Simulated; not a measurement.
# Gd5Br8, PBE: a self-consistent calculation at fixed positions

Program: an electronic-structure code (development build), plane waves with its own PAW datasets. The cell is a slab in vacuum. It was generated, and needn't be a real material.

## Input

Lengths are in Å, energies in eV and positions fractional. Keys for the starting density, mixing and convergence are left out.

```yaml
crystal:
  lattice:
    - [10.111422, 0.0, 0.0]
    - [0.986326, -10.264159, 0.0]
    - [0.0, 0.0, 19.91234322]
  atoms:
    - { symbol: Gd, position: [0.603871, 0.447647, 0.55341132] }
    - { symbol: Gd, position: [0.323473, 0.642916, 0.51465195] }
    - { symbol: Br, position: [0.120236, 0.798582, 0.57312909] }
    - { symbol: Br, position: [0.805552, 0.297155, 0.48673732] }
    - { symbol: Br, position: [0.176853, 0.116895, 0.45005965] }
    - { symbol: Br, position: [0.82706, 0.906429, 0.42687091] }
    - { symbol: Gd, position: [0.956221, 0.039827, 0.52175333] }
    - { symbol: Br, position: [0.460253, 0.215474, 0.56977845] }
    - { symbol: Br, position: [0.472559, 0.880255, 0.51246691] }
    - { symbol: Br, position: [0.128907, 0.447643, 0.51482764] }
    - { symbol: Br, position: [0.793545, 0.631286, 0.55219257] }
    - { symbol: Gd, position: [0.348812, 0.337097, 0.44753061] }
    - { symbol: Gd, position: [0.630313, 0.676545, 0.43909311] }
kpoints:
  mp_grid: { grid: [2, 2, 1], shift: [0.5, 0.0, 0.0] }
magnetization:
  spin_polarized: false
scf:
  occupations: { method: fermi_dirac }
  lower_state_search: "off"
hamiltonian:
  pseudopotentials: { kind: paw }
  xc: pbe
efield:
  axis: 3
  dipole_correction: true
  amplitude: -0.207
basis:
  ecutwfc: 420
```

## Result

- Free energy: -68908.3096 eV per cell, -5300.6392 eV per atom (its zero depends on the PAW datasets)
- Energy extrapolated to zero smearing: -68906.0442 eV per cell
- Valence electrons: 146
- k-points at the start of the run: 2
- Spin: not polarised

Electrons near each atom are the smooth valence density's integral over a sphere (radii in Å: Gd 1.40, Br 1.40). The spheres may overlap, only waves up to 11 Å⁻¹ are summed, and the values aren't ionic charges.

| Atom | Electrons |
|---|---|
| Gd 1 | 15.92 |
| Gd 2 | 15.87 |
| Br 3 | 6.13 |
| Br 4 | 6.11 |
| Br 5 | 6.11 |
| Br 6 | 6.10 |
| Gd 7 | 15.83 |
| Br 8 | 6.08 |
| Br 9 | 6.07 |
| Br 10 | 6.11 |
| Br 11 | 6.12 |
| Gd 12 | 15.86 |
| Gd 13 | 15.85 |

Long-wave Fourier components of the smooth valence density, as its integral over the cell times exp(-iG·r), in electrons:

| h k l | d, Å | Re | Im |
|---|---|---|---|
| 0 0 1 | 19.912 | -137 | 1.33 |
| 0 1 0 | 10.264 | -20.4 | 4.35 |
| 1 0 0 | 10.065 | -19.5 | -1.37 |
| 0 0 2 | 9.956 | 114 | -2.58 |
| 0 1 1 | 9.123 | 19.4 | -6.17 |
| 0 1 -1 | 9.123 | 19.4 | -1.42 |
| 1 0 1 | 8.983 | 18.0 | 3.85 |
| 1 0 -1 | 8.983 | 17.7 | 0.20 |
| 1 1 0 | 7.557 | 25.6 | -1.46 |
| 0 1 2 | 7.146 | -16.0 | 6.45 |
| 0 1 -2 | 7.146 | -16.6 | -1.63 |
| 1 0 2 | 7.078 | -12.8 | -7.35 |
| 1 0 -2 | 7.078 | -13.6 | -0.24 |
| 1 1 1 | 7.065 | -26.7 | 13.1 |

This state isn't known to be the ground state.
